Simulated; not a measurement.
# Ge8Er4Ir4, PBE: a self-consistent calculation at fixed positions

Program: an electronic-structure code (development build), plane waves with its own PAW datasets. The cell is a slab in vacuum. It was generated, and needn't be a real material.

## Input

Lengths are in Å, energies in eV and positions fractional. Keys for the starting density, mixing and convergence are left out.

```yaml
crystal:
  lattice:
    - [11.086984, 0.0, 0.0]
    - [3.807416, 8.302982, 0.0]
    - [0.0, 0.0, 13.562686]
  atoms:
    - { symbol: Ge, position: [0.268792, 0.362573, 0.099035] }
    - { symbol: Ge, position: [0.043156, 0.483234, 0.23417] }
    - { symbol: Er, position: [0.572195, 0.203405, 0.127826] }
    - { symbol: Er, position: [0.776537, 0.615315, 0.201804] }
    - { symbol: Ge, position: [0.777238, 0.957766, 0.19071] }
    - { symbol: Ge, position: [0.562139, 0.560738, 0.13414] }
    - { symbol: Ge, position: [0.554356, 0.878614, 0.135104] }
    - { symbol: Ge, position: [0.78797, 0.239407, 0.184848] }
    - { symbol: Ir, position: [0.3485, 0.076591, 0.049352] }
    - { symbol: Ir, position: [0.731288, 0.378732, 0.023764] }
    - { symbol: Ir, position: [0.748246, 0.881303, 0.018242] }
    - { symbol: Ir, position: [0.345386, 0.583534, 0.049875] }
    - { symbol: Ge, position: [0.262507, 0.869322, 0.111598] }
    - { symbol: Ge, position: [0.078701, 0.962642, 0.206389] }
    - { symbol: Er, position: [0.030214, 0.24728, 0.035634] }
    - { symbol: Er, position: [0.040592, 0.704004, 0.047253] }
kpoints:
  mp_grid: { grid: [2, 2, 1], shift: [0.5, 0.5, 0.0] }
magnetization:
  spin_polarized: false
scf:
  occupations: { method: fermi_dirac }
  lower_state_search: "off"
hamiltonian:
  pseudopotentials: { kind: paw }
  xc: pbe
basis:
  ecutwfc: 420
```

## Result

- Free energy: -130436.2863 eV per cell, -8152.2679 eV per atom (its zero depends on the PAW datasets)
- Energy extrapolated to zero smearing: -130435.0373 eV per cell
- Valence electrons: 268
- k-points at the start of the run: 2
- Spin: not polarised

Electrons near each atom are the smooth valence density's integral over a sphere (radii in Å: Ge 1.40, Er 1.40, Ir 1.40). The spheres may overlap, only waves up to 11 Å⁻¹ are summed, and the values aren't ionic charges.

| Atom | Electrons |
|---|---|
| Ge 1 | 12.87 |
| Ge 2 | 12.62 |
| Er 3 | 20.12 |
| Er 4 | 20.04 |
| Ge 5 | 12.94 |
| Ge 6 | 12.92 |
| Ge 7 | 12.85 |
| Ge 8 | 12.92 |
| Ir 9 | 15.81 |
| Ir 10 | 15.86 |
| Ir 11 | 15.77 |
| Ir 12 | 15.79 |
| Ge 13 | 12.98 |
| Ge 14 | 12.74 |
| Er 15 | 19.86 |
| Er 16 | 19.90 |

Long-wave Fourier components of the smooth valence density, as the integral over the cell of the density times exp(-iG·r), in electrons:

| h k l | d, Å | Re | Im |
|---|---|---|---|
| 0 0 1 | 13.563 | 182 | -151 |
| 1 0 0 | 10.078 | 7.25 | 25.3 |
| 1 1 0 | 8.337 | -6.44 | 3.84 |
| 0 1 0 | 8.303 | -3.32 | -0.82 |
| 1 0 1 | 8.089 | 20.0 | 0.01 |
| 1 0 -1 | 8.089 | -29.2 | 7.15 |
| 1 1 1 | 7.102 | 0.55 | 9.40 |
| 1 1 -1 | 7.102 | -1.47 | 0.65 |
| 0 1 1 | 7.081 | 3.40 | -3.44 |
| 0 1 -1 | 7.081 | -3.38 | -6.36 |
| 0 0 2 | 6.781 | 32.8 | -154 |
| 1 0 2 | 5.626 | -0.58 | -9.71 |
| 1 0 -2 | 5.626 | -14.7 | -50.5 |
| 2 1 0 | 5.426 | -8.74 | -8.00 |

This state isn't known to be the ground state. Spin polarisation was switched off, and a magnetic state may lie much lower.
